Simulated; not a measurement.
# W2Ba2O8, a composed functional: a self-consistent calculation at fixed positions

Program: an electronic-structure code (development build), plane waves with its own PAW datasets. The cell is a known structure type with other elements put in, at an estimated volume. It was generated, and needn't be a real material.

## Input

Lengths are in Å, energies in eV and positions fractional. Keys for the starting density, mixing and convergence are left out.

```yaml
crystal:
  lattice:
    - [5.429443, 0.0, 0.0]
    - [0.0, 6.534066, 0.0]
    - [-0.007928, 0.0, 5.675042]
  atoms:
    - { symbol: W, position: [0.0, 0.1808, 0.25] }
    - { symbol: W, position: [0.0, 0.8192, 0.75] }
    - { symbol: Ba, position: [0.5, 0.3215, 0.75] }
    - { symbol: Ba, position: [0.5, 0.6785, 0.25] }
    - { symbol: O, position: [0.2167, 0.1017, 0.5833] }
    - { symbol: O, position: [0.7833, 0.1017, 0.9167] }
    - { symbol: O, position: [0.7833, 0.8983, 0.4167] }
    - { symbol: O, position: [0.2167, 0.8983, 0.0833] }
    - { symbol: O, position: [0.2583, 0.39, 0.09] }
    - { symbol: O, position: [0.7417, 0.39, 0.41] }
    - { symbol: O, position: [0.7417, 0.61, 0.91] }
    - { symbol: O, position: [0.2583, 0.61, 0.59] }
kpoints:
  mp_grid: { grid: [4, 3, 3], shift: [0.5, 0.5, 0.5] }
magnetization:
  spin_polarized: false
scf:
  occupations: { method: fermi_dirac, width: 0.0232 }
  lower_state_search: "off"
hamiltonian:
  pseudopotentials: { kind: paw }
  xc: { exchange: rpbe, correlation: lda }
basis:
  ecutwfc: 420
```

## Result

- Free energy: -37629.5320 eV per cell, -3135.7943 eV per atom (its zero depends on the PAW datasets)
- Energy extrapolated to zero smearing: -37629.5320 eV per cell
- Valence electrons: 96
- k-points at the start of the run: 12
- Spin: not polarised

Electrons near each atom are the smooth valence density's integral over a sphere (radii in Å: W 1.40, Ba 1.40, O 0.95). The spheres may overlap, only waves up to 11 Å⁻¹ are summed, and the values aren't ionic charges.

| Atom | Electrons |
|---|---|
| W 1 | 11.67 |
| W 2 | 11.67 |
| Ba 3 | 7.67 |
| Ba 4 | 7.67 |
| O 5 | 5.57 |
| O 6 | 5.57 |
| O 7 | 5.57 |
| O 8 | 5.57 |
| O 9 | 5.58 |
| O 10 | 5.58 |
| O 11 | 5.58 |
| O 12 | 5.58 |

Long-wave Fourier components of the smooth valence density, as its integral over the cell times exp(-iG·r), in electrons:

| h k l | d, Å | Re | Im |
|---|---|---|---|
| 0 1 0 | 6.534 | 3.83 | 0.00 |
| 1 0 0 | 5.429 | 11.3 | 0.00 |
| 0 1 1 | 4.285 | -7.83 | 0.00 |
| 0 1 -1 | 4.285 | 7.83 | 0.00 |
| 1 1 0 | 4.176 | 17.0 | 0.00 |
| 1 -1 0 | 4.176 | 17.0 | 0.00 |
| 1 1 -1 | 3.365 | 19.8 | 0.00 |
| 1 -1 -1 | 3.365 | -19.8 | 0.00 |
| 1 1 1 | 3.362 | -21.1 | 0.00 |
| 1 -1 1 | 3.362 | 21.1 | 0.00 |
| 0 2 0 | 3.267 | -6.06 | 0.00 |
| 0 0 2 | 2.837 | -3.59 | 0.00 |
| 0 2 1 | 2.831 | 2.33 | 0.00 |
| 0 2 -1 | 2.831 | -2.33 | 0.00 |

This state isn't known to be the ground state.
